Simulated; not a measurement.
# Mn5O8, a composed functional: a self-consistent calculation at fixed positions

Program: an electronic-structure code (development build), plane waves with its own PAW datasets. The cell is a slab in vacuum. It was generated, and needn't be a real material.

## Input

Lengths are in Å, energies in eV and positions fractional. Keys for the starting density, mixing and convergence are left out.

```yaml
crystal:
  lattice:
    - [6.015445, 0.0, 0.0]
    - [1.362342, 4.522671, 0.0]
    - [0.0, 0.0, 16.688884]
  atoms:
    - { symbol: Mn, position: [0.651436, 0.122673, 0.222213] }
    - { symbol: Mn, position: [0.884982, 0.034439, 0.072342] }
    - { symbol: O, position: [0.890197, 0.207721, 0.164819] }
    - { symbol: O, position: [0.63375, 0.987913, 0.12261] }
    - { symbol: Mn, position: [0.770215, 0.587109, 0.143686] }
    - { symbol: O, position: [0.791092, 0.740792, 0.239244] }
    - { symbol: O, position: [0.507612, 0.507625, 0.183137] }
    - { symbol: O, position: [0.744577, 0.416099, 0.054971] }
    - { symbol: O, position: [0.021736, 0.667782, 0.107664] }
    - { symbol: Mn, position: [0.333843, 0.378772, 0.061018] }
    - { symbol: Mn, position: [0.196612, 0.796322, 0.227684] }
    - { symbol: O, position: [0.161081, 0.082178, 0.030815] }
    - { symbol: O, position: [0.361912, 0.087454, 0.265128] }
kpoints:
  mp_grid: { grid: [3, 4, 1], shift: [0.5, 0.5, 0.0] }
magnetization:
  spin_polarized: false
scf:
  occupations: { method: fermi_dirac, width: 0.0344 }
  lower_state_search: "off"
hamiltonian:
  pseudopotentials: { kind: paw }
  xc: { exchange: rpbe, correlation: pbe }
basis:
  ecutwfc: 420
```

## Result

- Free energy: -24057.3912 eV per cell, -1850.5686 eV per atom (its zero depends on the PAW datasets)
- Energy extrapolated to zero smearing: -24057.3363 eV per cell
- Valence electrons: 123
- k-points at the start of the run: 6
- Spin: not polarised

Electrons near each atom are the smooth valence density's integral over a sphere (radii in Å: Mn 1.40, O 0.95). The spheres may overlap, only waves up to 11 Å⁻¹ are summed, and the values aren't ionic charges.

| Atom | Electrons |
|---|---|
| Mn 1 | 16.12 |
| Mn 2 | 16.75 |
| O 3 | 5.87 |
| O 4 | 5.83 |
| Mn 5 | 17.57 |
| O 6 | 5.72 |
| O 7 | 5.70 |
| O 8 | 5.76 |
| O 9 | 5.79 |
| Mn 10 | 13.95 |
| Mn 11 | 13.98 |
| O 12 | 5.53 |
| O 13 | 5.50 |

Long-wave Fourier components of the smooth valence density, as the integral over the cell of the density times exp(-iG·r), in electrons:

| h k l | d, Å | Re | Im |
|---|---|---|---|
| 0 0 1 | 16.689 | 66.3 | -86.1 |
| 0 0 2 | 8.344 | -18.1 | -69.7 |
| 1 0 0 | 5.760 | 2.70 | 17.7 |
| 0 0 3 | 5.563 | -24.9 | -11.6 |
| 1 0 1 | 5.445 | 23.4 | 13.3 |
| 1 0 -1 | 5.445 | -7.91 | 8.66 |
| 1 0 2 | 4.740 | 32.0 | -13.2 |
| 1 0 -2 | 4.740 | -9.96 | -0.60 |
| 0 1 0 | 4.523 | 8.03 | -4.17 |
| 0 1 1 | 4.365 | 2.17 | -17.0 |
| 0 1 -1 | 4.365 | -5.89 | -1.42 |
| 1 1 0 | 4.193 | 10.5 | 14.9 |
| 0 0 4 | 4.172 | 7.32 | -6.29 |
| 1 1 1 | 4.066 | 18.2 | 1.11 |

This state isn't known to be the ground state. Spin polarisation was switched off, and a magnetic state may lie much lower.
